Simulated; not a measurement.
# CoSnCu2S4, RPBE: a self-consistent calculation at fixed positions

Program: an electronic-structure code (development build), plane waves with its own PAW datasets. The cell is a known structure type with other elements put in, at an estimated volume. It was generated, and needn't be a real material.

## Input

Lengths are in Å, energies in eV and positions fractional. Keys for the starting density, mixing and convergence are left out.

```yaml
crystal:
  lattice:
    - [0.0, 5.41818563, 0.0]
    - [5.41818563, 0.0, 0.0]
    - [2.70909232, 2.70909232, -5.32143237]
  atoms:
    - { symbol: Co, position: [0.0, 0.0, 0.0] }
    - { symbol: Sn, position: [0.5, 0.5, 0.0] }
    - { symbol: Cu, position: [0.25, 0.75, 0.5] }
    - { symbol: Cu, position: [0.75, 0.25, 0.5] }
    - { symbol: S, position: [0.377, 0.377, 0.736] }
    - { symbol: S, position: [0.623, 0.113, 0.264] }
    - { symbol: S, position: [0.887, 0.887, 0.736] }
    - { symbol: S, position: [0.113, 0.623, 0.264] }
kpoints:
  mp_grid: { grid: [4, 4, 4], shift: [0.0, 0.0, 0.0] }
magnetization:
  spin_polarized: false
scf:
  occupations: { method: tetrahedron }
  lower_state_search: "off"
hamiltonian:
  pseudopotentials: { kind: paw }
  xc: rpbe
basis:
  ecutwfc: 420
```

## Result

- Free energy: -28048.1300 eV per cell, -3506.0162 eV per atom (its zero depends on the PAW datasets)
- Valence electrons: 93
- k-points at the start of the run: 13
- Spin: not polarised

Electrons near each atom are the smooth valence density's integral over a sphere (radii in Å: Co 1.39, Sn 1.40, Cu 1.40, S 1.32). The spheres may overlap, only waves up to 11 Å⁻¹ are summed, and the values aren't ionic charges.

| Atom | Electrons |
|---|---|
| Co 1 | 16.55 |
| Sn 2 | 12.45 |
| Cu 3 | 18.79 |
| Cu 4 | 18.79 |
| S 5 | 5.47 |
| S 6 | 5.47 |
| S 7 | 5.47 |
| S 8 | 5.47 |

Long-wave Fourier components of the smooth valence density, as its integral over the cell times exp(-iG·r), in electrons:

| h k l | d, Å | Re | Im |
|---|---|---|---|
| 0 0 1 | 5.321 | -9.56 | 0.00 |
| 0 1 0 | 4.829 | 4.43 | 0.00 |
| 0 1 1 | 4.829 | 4.43 | 0.00 |
| 1 0 0 | 4.829 | 4.43 | 0.00 |
| 1 0 1 | 4.829 | 4.43 | 0.00 |
| 1 1 1 | 3.831 | -8.37 | 0.00 |
| 1 -1 0 | 3.831 | -8.37 | 0.00 |
| 1 1 0 | 3.109 | 50.7 | 11.1 |
| 1 1 2 | 3.109 | 50.7 | -11.1 |
| 1 -1 1 | 3.109 | 50.7 | 11.1 |
| 1 -1 -1 | 3.109 | 50.7 | -11.1 |
| 0 1 2 | 2.968 | 4.28 | 0.00 |
| 0 1 -1 | 2.968 | 4.28 | 0.00 |
| 1 0 2 | 2.968 | 4.28 | 0.00 |

This state isn't known to be the ground state.
